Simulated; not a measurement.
# Cm2Cl6, a composed functional +U: a self-consistent calculation at fixed positions

Program: an electronic-structure code (development build), plane waves with its own PAW datasets. The cell is strained, with displaced atoms. It was generated, and needn't be a real material.

## Input

Lengths are in Å, energies in eV and positions fractional. Keys for the starting density, mixing and convergence are left out.

```yaml
crystal:
  lattice:
    - [3.740248, 6.48103, -0.006142]
    - [-3.768639, 6.497421, 0.015275]
    - [-0.012155, 0.002993, 4.255829]
  atoms:
    - { symbol: Cm, position: [0.347721, 0.306944, 0.239412] }
    - { symbol: Cm, position: [0.659949, 0.671489, 0.72401] }
    - { symbol: Cl, position: [0.366981, 0.935341, 0.237301] }
    - { symbol: Cl, position: [0.074876, 0.29569, 0.775955] }
    - { symbol: Cl, position: [0.711166, 0.395369, 0.247185] }
    - { symbol: Cl, position: [0.622675, 0.099336, 0.752459] }
    - { symbol: Cl, position: [0.929308, 0.691301, 0.256141] }
    - { symbol: Cl, position: [0.298895, 0.589209, 0.721681] }
kpoints:
  mp_grid: { grid: [3, 3, 4], shift: [0.5, 0.0, 0.0] }
magnetization:
  spin_polarized: false
scf:
  occupations: { method: fermi_dirac, width: 0.0467 }
hamiltonian:
  pseudopotentials: { kind: paw }
  xc: { exchange: { rpbe: 0.89, slater: 0.11 }, correlation: lyp }
  hubbard:
    projectors: all-electron-ortho-atomic
    sites: [{ species: Cm, l: f, u_eff: 3.91 }]
basis:
  ecutwfc: 420
```

## Result

- Free energy: -38739.2393 eV per cell, -4842.4049 eV per atom (its zero depends on the PAW datasets)
- Energy extrapolated to zero smearing: -38739.1877 eV per cell
- Valence electrons: 78
- k-points at the start of the run: 19
- Spin: not polarised

Electrons near each atom are the smooth valence density's integral over a sphere (radii in Å: Cm 1.40, Cl 1.28). The spheres may overlap, only waves up to 11 Å⁻¹ are summed, and the values aren't ionic charges.

| Atom | Electrons |
|---|---|
| Cm 1 | 15.22 |
| Cm 2 | 15.21 |
| Cl 3 | 6.26 |
| Cl 4 | 6.24 |
| Cl 5 | 6.24 |
| Cl 6 | 6.25 |
| Cl 7 | 6.22 |
| Cl 8 | 6.24 |

Eigenvalues of the Hubbard occupation matrices (for one spin):

- Cm 1 5f: 0.02 0.03 0.03 0.55 1.00 1.00 1.00
- Cm 2 5f: 0.02 0.02 0.02 0.62 1.00 1.00 1.00

Long-wave Fourier components of the smooth valence density, as its integral over the cell times exp(-iG·r), in electrons:

| h k l | d, Å | Re | Im |
|---|---|---|---|
| 0 1 0 | 6.512 | -15.8 | -2.64 |
| 1 1 0 | 6.489 | -18.1 | -0.54 |
| 1 0 0 | 6.487 | -17.5 | 0.10 |
| 0 0 1 | 4.256 | -0.92 | -0.25 |
| 1 2 0 | 3.756 | 12.1 | 1.27 |
| 1 -1 0 | 3.754 | 12.4 | -3.20 |
| 2 1 0 | 3.741 | 13.4 | 0.45 |
| 0 1 1 | 3.572 | -11.1 | -5.13 |
| 1 0 -1 | 3.565 | 13.3 | -1.92 |
| 1 1 1 | 3.561 | 10.4 | 2.37 |
| 1 1 -1 | 3.557 | -11.5 | -0.78 |
| 0 1 -1 | 3.553 | 13.9 | -1.91 |
| 1 0 1 | 3.551 | -11.4 | -2.00 |
| 0 2 0 | 3.256 | -12.9 | -2.96 |

This state isn't known to be the ground state.
